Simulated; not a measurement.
# Al4I2La4, PBE: a self-consistent calculation at fixed positions

Program: an electronic-structure code (development build), plane waves with its own PAW datasets. The cell is strained, with displaced atoms. It was generated, and needn't be a real material.

## Input

Lengths are in Å, energies in eV and positions fractional. Keys for the starting density, mixing and convergence are left out.

```yaml
crystal:
  lattice:
    - [4.41494, 0.016433, -0.040305]
    - [-2.193238, 3.774383, -0.011136]
    - [-0.162305, -0.145491, 17.837156]
  atoms:
    - { symbol: Al, position: [0.635287, 0.273537, 0.002628] }
    - { symbol: Al, position: [0.337883, 0.639833, 0.504705] }
    - { symbol: Al, position: [0.632089, 0.303155, 0.49527] }
    - { symbol: Al, position: [0.30979, 0.644083, 0.996423] }
    - { symbol: I, position: [0.312723, 0.667263, 0.2516] }
    - { symbol: I, position: [0.668519, 0.360123, 0.755027] }
    - { symbol: La, position: [0.030231, 0.028469, 0.124293] }
    - { symbol: La, position: [0.968922, 0.006135, 0.619337] }
    - { symbol: La, position: [0.000378, 0.966987, 0.379538] }
    - { symbol: La, position: [0.014069, 0.007504, 0.881835] }
kpoints:
  mp_grid: { grid: [5, 5, 1], shift: [0.5, 0.5, 0.0] }
magnetization:
  spin_polarized: false
scf:
  occupations: { method: fermi_dirac }
  lower_state_search: "off"
hamiltonian:
  pseudopotentials: { kind: paw }
  xc: pbe
basis:
  ecutwfc: 420
```

## Result

- Free energy: -42183.7415 eV per cell, -4218.3741 eV per atom (its zero depends on the PAW datasets)
- Energy extrapolated to zero smearing: -42183.6605 eV per cell
- Valence electrons: 90
- k-points at the start of the run: 13
- Spin: not polarised

Electrons near each atom are the smooth valence density's integral over a sphere (radii in Å: Al 1.40, I 1.40, La 1.40). The spheres may overlap, only waves up to 11 Å⁻¹ are summed, and the values aren't ionic charges.

| Atom | Electrons |
|---|---|
| Al 1 | 2.23 |
| Al 2 | 2.24 |
| Al 3 | 2.24 |
| Al 4 | 2.23 |
| I 5 | 15.15 |
| I 6 | 15.13 |
| La 7 | 8.19 |
| La 8 | 8.19 |
| La 9 | 8.20 |
| La 10 | 8.21 |

Long-wave Fourier components of the smooth valence density, as the integral over the cell of the density times exp(-iG·r), in electrons:

| h k l | d, Å | Re | Im |
|---|---|---|---|
| 0 0 1 | 17.833 | 0.24 | -0.34 |
| 0 0 2 | 8.917 | -19.1 | 1.33 |
| 0 0 3 | 5.944 | -1.24 | 0.82 |
| 0 0 4 | 4.458 | 5.60 | -1.32 |
| 1 0 0 | 3.825 | 9.07 | -1.46 |
| 1 -1 0 | 3.801 | 8.06 | -1.69 |
| 0 1 0 | 3.782 | 6.35 | 0.42 |
| 1 0 -1 | 3.758 | 22.4 | -0.05 |
| 1 -1 -1 | 3.723 | -19.1 | -3.53 |
| 1 0 1 | 3.721 | -22.3 | -2.96 |
| 0 1 -1 | 3.712 | -19.6 | -0.21 |
| 1 -1 1 | 3.712 | 18.4 | 2.09 |
| 0 1 1 | 3.688 | 19.6 | -3.70 |
| 0 0 5 | 3.567 | 1.56 | 0.88 |

This state isn't known to be the ground state.
